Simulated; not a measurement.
# Sb6Cu2Hf4, PBE: a self-consistent calculation at fixed positions

Program: an electronic-structure code (development build), plane waves with its own PAW datasets. The cell is strained, with displaced atoms. It was generated, and needn't be a real material.

## Input

Lengths are in Å, energies in eV and positions fractional. Keys for the starting density, mixing and convergence are left out.

```yaml
crystal:
  lattice:
    - [8.136412, 0.013058, 0.255346]
    - [0.006529, 3.986388, -0.00071]
    - [0.279812, -0.001557, 8.691911]
  atoms:
    - { symbol: Sb, position: [0.255831, 0.445403, 0.964738] }
    - { symbol: Sb, position: [0.724988, 0.474738, 0.973497] }
    - { symbol: Cu, position: [0.014506, 0.01446, 0.041699] }
    - { symbol: Cu, position: [0.480109, 0.98905, 0.011249] }
    - { symbol: Hf, position: [0.997097, 0.495331, 0.716262] }
    - { symbol: Hf, position: [0.500688, 0.528809, 0.730628] }
    - { symbol: Hf, position: [0.290436, 0.055409, 0.246118] }
    - { symbol: Hf, position: [0.749646, 0.073542, 0.27101] }
    - { symbol: Sb, position: [0.992132, 0.512313, 0.391837] }
    - { symbol: Sb, position: [0.521316, 0.473386, 0.393025] }
    - { symbol: Sb, position: [0.275256, 0.085894, 0.66986] }
    - { symbol: Sb, position: [0.77339, 0.89562, 0.659888] }
kpoints:
  mp_grid: { grid: [3, 5, 2], shift: [0.0, 0.0, 0.5] }
magnetization:
  spin_polarized: false
scf:
  occupations: { method: fermi_dirac }
  lower_state_search: "off"
hamiltonian:
  pseudopotentials: { kind: paw }
  xc: pbe
basis:
  ecutwfc: 420
```

## Result

- Free energy: -115042.0653 eV per cell, -9586.8388 eV per atom (its zero depends on the PAW datasets)
- Energy extrapolated to zero smearing: -115041.9442 eV per cell
- Valence electrons: 232
- k-points at the start of the run: 15
- Spin: not polarised

Electrons near each atom are the smooth valence density's integral over a sphere (radii in Å: Sb 1.40, Cu 1.40, Hf 1.40). The spheres may overlap, only waves up to 11 Å⁻¹ are summed, and the values aren't ionic charges.

| Atom | Electrons |
|---|---|
| Sb 1 | 13.30 |
| Sb 2 | 13.13 |
| Cu 3 | 18.30 |
| Cu 4 | 18.59 |
| Hf 5 | 24.07 |
| Hf 6 | 24.15 |
| Hf 7 | 23.81 |
| Hf 8 | 23.87 |
| Sb 9 | 13.18 |
| Sb 10 | 13.32 |
| Sb 11 | 13.31 |
| Sb 12 | 13.38 |

Long-wave Fourier components of the smooth valence density, as its integral over the cell times exp(-iG·r), in electrons:

| h k l | d, Å | Re | Im |
|---|---|---|---|
| 0 0 1 | 8.679 | 16.6 | 5.30 |
| 1 0 0 | 8.124 | -8.82 | -0.19 |
| 1 0 1 | 6.128 | -3.13 | -8.60 |
| 1 0 -1 | 5.752 | -7.15 | -11.3 |
| 0 0 2 | 4.339 | -34.8 | -9.12 |
| 2 0 0 | 4.062 | 13.8 | 13.7 |
| 0 1 0 | 3.986 | 4.42 | -18.5 |
| 1 0 2 | 3.933 | -4.68 | -11.4 |
| 2 0 1 | 3.772 | 2.45 | 33.4 |
| 1 0 -2 | 3.730 | 9.58 | 7.61 |
| 0 1 -1 | 3.623 | 41.9 | 50.2 |
| 0 1 1 | 3.622 | 4.62 | -59.5 |
| 2 0 -1 | 3.592 | -1.65 | -38.5 |
| 1 1 0 | 3.583 | -14.0 | -7.13 |

This state isn't known to be the ground state.
